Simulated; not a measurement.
# La2Ni2F6, r2SCAN: a self-consistent calculation at fixed positions

Program: an electronic-structure code (development build), plane waves with its own PAW datasets. The cell is a slab in vacuum. It was generated, and needn't be a real material.

## Input

Lengths are in Å, energies in eV and positions fractional. Keys for the starting density, mixing and convergence are left out.

```yaml
crystal:
  lattice:
    - [5.705516, 0.0, 0.0]
    - [2.816255, -5.004744, 0.0]
    - [0.0, 0.0, 14.969426]
  atoms:
    - { symbol: La, position: [0.489599, 0.441794, 0.201426] }
    - { symbol: La, position: [0.819322, 0.803044, 0.058489] }
    - { symbol: Ni, position: [0.133711, 0.094323, 0.12006], spin: 2.0 }
    - { symbol: Ni, position: [0.821319, 0.77441, 0.285147], spin: 2.0 }
    - { symbol: F, position: [0.514018, 0.931547, 0.177045] }
    - { symbol: F, position: [0.97889, 0.428182, 0.223413] }
    - { symbol: F, position: [0.248259, 0.356151, 0.052143] }
    - { symbol: F, position: [0.775793, 0.300055, 0.060431] }
    - { symbol: F, position: [0.321306, 0.834076, 0.024599] }
    - { symbol: F, position: [0.027532, 0.909932, 0.198291] }
kpoints:
  mp_grid: { grid: [4, 4, 1], shift: [0.0, 0.5, 0.0] }
magnetization:
  spin_polarized: true
scf:
  occupations: { method: gaussian, width: 0.131 }
hamiltonian:
  pseudopotentials: { kind: paw }
  xc: r2scan
basis:
  ecutwfc: 500
```

## Result

- Free energy: -29083.2850 eV per cell, -2908.3285 eV per atom (its zero depends on the PAW datasets)
- Energy extrapolated to zero smearing: -29083.2610 eV per cell
- Valence electrons: 100
- k-points at the start of the run: 8
- Spin: collinear
- Total spin moment of the cell: about 2.0 μB

Electrons near each atom are the smooth valence density's integral over a sphere (radii in Å: La 1.40, Ni 1.38, F 0.96). The spheres may overlap, only waves up to 11 Å⁻¹ are summed, and the values aren't ionic charges. The spin moments are the program's own, from other spheres that don't overlap.

| Atom | Electrons | Spin moment, μB |
|---|---|---|
| La 1 | 8.04 | -0.19 |
| La 2 | 8.11 | -0.26 |
| Ni 3 | 17.84 | 1.24 |
| Ni 4 | 17.27 | 1.03 |
| F 5 | 6.75 | 0.03 |
| F 6 | 6.71 | 0.03 |
| F 7 | 6.71 | 0.02 |
| F 8 | 6.73 | 0.02 |
| F 9 | 6.71 | 0.03 |
| F 10 | 6.77 | 0.04 |

Long-wave Fourier components of the smooth valence density, as its integral over the cell times exp(-iG·r), in electrons:

| h k l | d, Å | Re | Im |
|---|---|---|---|
| 0 0 1 | 14.969 | 48.0 | -68.7 |
| 0 0 2 | 7.485 | -14.1 | -43.2 |
| 0 1 0 | 5.005 | 14.3 | 8.72 |
| 0 0 3 | 4.990 | -5.21 | -5.56 |
| 1 0 0 | 4.972 | 18.0 | 2.79 |
| 1 1 0 | 4.941 | -10.9 | -6.60 |
| 0 1 1 | 4.747 | 19.2 | -17.2 |
| 0 1 -1 | 4.747 | 0.88 | 1.49 |
| 1 0 1 | 4.719 | 12.7 | -27.1 |
| 1 0 -1 | 4.719 | -2.31 | 2.82 |
| 1 1 1 | 4.692 | 3.07 | -1.89 |
| 1 1 -1 | 4.692 | 5.54 | -24.5 |
| 0 1 2 | 4.160 | -13.8 | -25.7 |
| 0 1 -2 | 4.160 | 15.5 | -0.17 |

This state isn't known to be the ground state.
